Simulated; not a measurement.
# LuBi2O4Br, PBE: a self-consistent calculation at fixed positions

Program: an electronic-structure code (development build), plane waves with its own PAW datasets. The cell matches entry 1526531 of the Crystallography Open Database, at 1.044 times its volume per atom.

## Input

Lengths are in Å, energies in eV and positions fractional. Keys for the starting density, mixing and convergence are left out.

```yaml
crystal:
  lattice:
    - [3.896501, 0.0, 0.0]
    - [0.0, 3.896501, 0.0]
    - [0.0, 0.0, 9.252263]
  atoms:
    - { symbol: Lu, position: [0.0, 0.0, 0.0] }
    - { symbol: Bi, position: [0.5, 0.5, 0.7293] }
    - { symbol: Bi, position: [0.5, 0.5, 0.2707] }
    - { symbol: O, position: [0.5, 0.0, 0.854] }
    - { symbol: O, position: [0.0, 0.5, 0.854] }
    - { symbol: O, position: [0.5, 0.0, 0.146] }
    - { symbol: O, position: [0.0, 0.5, 0.146] }
    - { symbol: Br, position: [0.0, 0.0, 0.5] }
kpoints:
  mp_grid: { grid: [5, 5, 2], shift: [0.0, 0.0, 0.0] }
magnetization:
  spin_polarized: false
scf:
  occupations: { method: fermi_dirac, width: 0.0149 }
  lower_state_search: "off"
hamiltonian:
  pseudopotentials: { kind: paw }
  xc: pbe
basis:
  ecutwfc: 420
```

## Result

- Free energy: -44584.0875 eV per cell, -5573.0109 eV per atom (its zero depends on the PAW datasets)
- Energy extrapolated to zero smearing: -44584.0875 eV per cell
- Valence electrons: 86
- k-points at the start of the run: 12
- Spin: not polarised

Electrons near each atom are the smooth valence density's integral over a sphere (radii in Å: Lu 1.40, Bi 1.40, O 0.95, Br 1.40). The spheres may overlap, only waves up to 11 Å⁻¹ are summed, and the values aren't ionic charges.

| Atom | Electrons |
|---|---|
| Lu 1 | 22.88 |
| Bi 2 | 12.69 |
| Bi 3 | 12.69 |
| O 4 | 5.68 |
| O 5 | 5.68 |
| O 6 | 5.68 |
| O 7 | 5.68 |
| Br 8 | 6.07 |

Long-wave Fourier components of the smooth valence density, as its integral over the cell times exp(-iG·r), in electrons:

| h k l | d, Å | Re | Im |
|---|---|---|---|
| 0 0 1 | 9.252 | 28.0 | 0.00 |
| 0 0 2 | 4.626 | -1.12 | 0.00 |
| 0 1 0 | 3.897 | 4.17 | 0.00 |
| 1 0 0 | 3.897 | 4.17 | 0.00 |
| 0 1 1 | 3.591 | 17.6 | 0.00 |
| 0 1 -1 | 3.591 | 17.6 | 0.00 |
| 1 0 1 | 3.591 | 17.6 | 0.00 |
| 1 0 -1 | 3.591 | 17.6 | 0.00 |
| 0 0 3 | 3.084 | 3.57 | 0.00 |
| 0 1 2 | 2.980 | 35.0 | 0.00 |
| 0 1 -2 | 2.980 | 35.0 | 0.00 |
| 1 0 2 | 2.980 | 35.0 | 0.00 |
| 1 0 -2 | 2.980 | 35.0 | 0.00 |
| 1 1 0 | 2.755 | 15.9 | 0.00 |

This state isn't known to be the ground state.
